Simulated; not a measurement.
# LiGa2Au, a composed functional: a self-consistent calculation at fixed positions

Program: an electronic-structure code (development build), plane waves with its own PAW datasets. The cell is a known structure type with other elements put in, then strained and with its atoms displaced. It was generated, and needn't be a real material.

## Input

Lengths are in Å, energies in eV and positions fractional. Keys for the starting density, mixing and convergence are left out.

```yaml
crystal:
  lattice:
    - [0.001003, 3.044637, 3.044545]
    - [3.033086, 0.004685, 3.040862]
    - [3.03292, 3.040789, 0.004851]
  atoms:
    - { symbol: Li, position: [0.992472, 0.029099, 0.985335] }
    - { symbol: Ga, position: [0.254291, 0.280337, 0.245121] }
    - { symbol: Ga, position: [0.724839, 0.726768, 0.774439] }
    - { symbol: Au, position: [0.496056, 0.514254, 0.493587] }
kpoints:
  mp_grid: { grid: [3, 3, 3], shift: [0, 0, 0] }
magnetization:
  spin_polarized: false
scf:
  occupations: { method: fermi_dirac }
hamiltonian:
  pseudopotentials: { kind: paw }
  xc:
    exchange: hjs_pbesol
    correlation: pbesol
    exx: { coeff: 0.225, omega: 0.165 }
basis:
  ecutwfc: 420
```

## Result

The hybrid ran on the mesh above. Its free energy and density were then corrected to a 5×5×5 mesh, by adding the change that a PBEsol run showed between the two meshes.

- Free energy: -20754.8112 eV per cell, -5188.7028 eV per atom (its zero depends on the PAW datasets)
- Valence electrons: 48
- k-points at the start of the run: 14
- Spin: not polarised

Electrons near each atom are the smooth valence density's integral over a sphere (radii in Å: Li 1.40, Ga 1.40, Au 1.40). The spheres may overlap, only waves up to 11 Å⁻¹ are summed, and the values aren't ionic charges.

| Atom | Electrons |
|---|---|
| Li 1 | 3.11 |
| Ga 2 | 12.22 |
| Ga 3 | 12.24 |
| Au 4 | 18.24 |

Long-wave Fourier components of the smooth valence density, as its integral over the cell times exp(-iG·r), in electrons:

| h k l | d, Å | Re | Im |
|---|---|---|---|
| 1 1 1 | 3.512 | -7.94 | 0.17 |
| 1 0 0 | 3.510 | -13.0 | -0.35 |
| 0 1 0 | 3.505 | -14.5 | 0.88 |
| 0 0 1 | 3.504 | -9.41 | -0.45 |
| 1 0 1 | 3.040 | -4.65 | 0.97 |
| 1 1 0 | 3.040 | -4.01 | -1.80 |
| 0 1 1 | 3.033 | -4.52 | 0.77 |
| 2 1 1 | 2.153 | 23.5 | 0.68 |
| 1 2 1 | 2.147 | 23.0 | -1.79 |
| 1 1 2 | 2.147 | 23.8 | -0.96 |
| 0 1 -1 | 2.147 | 23.3 | -0.88 |
| 1 -1 0 | 2.147 | 23.8 | 2.51 |
| 1 0 -1 | 2.147 | 23.6 | 1.63 |
| 2 1 2 | 1.835 | -6.71 | -0.08 |

This state isn't known to be the ground state.
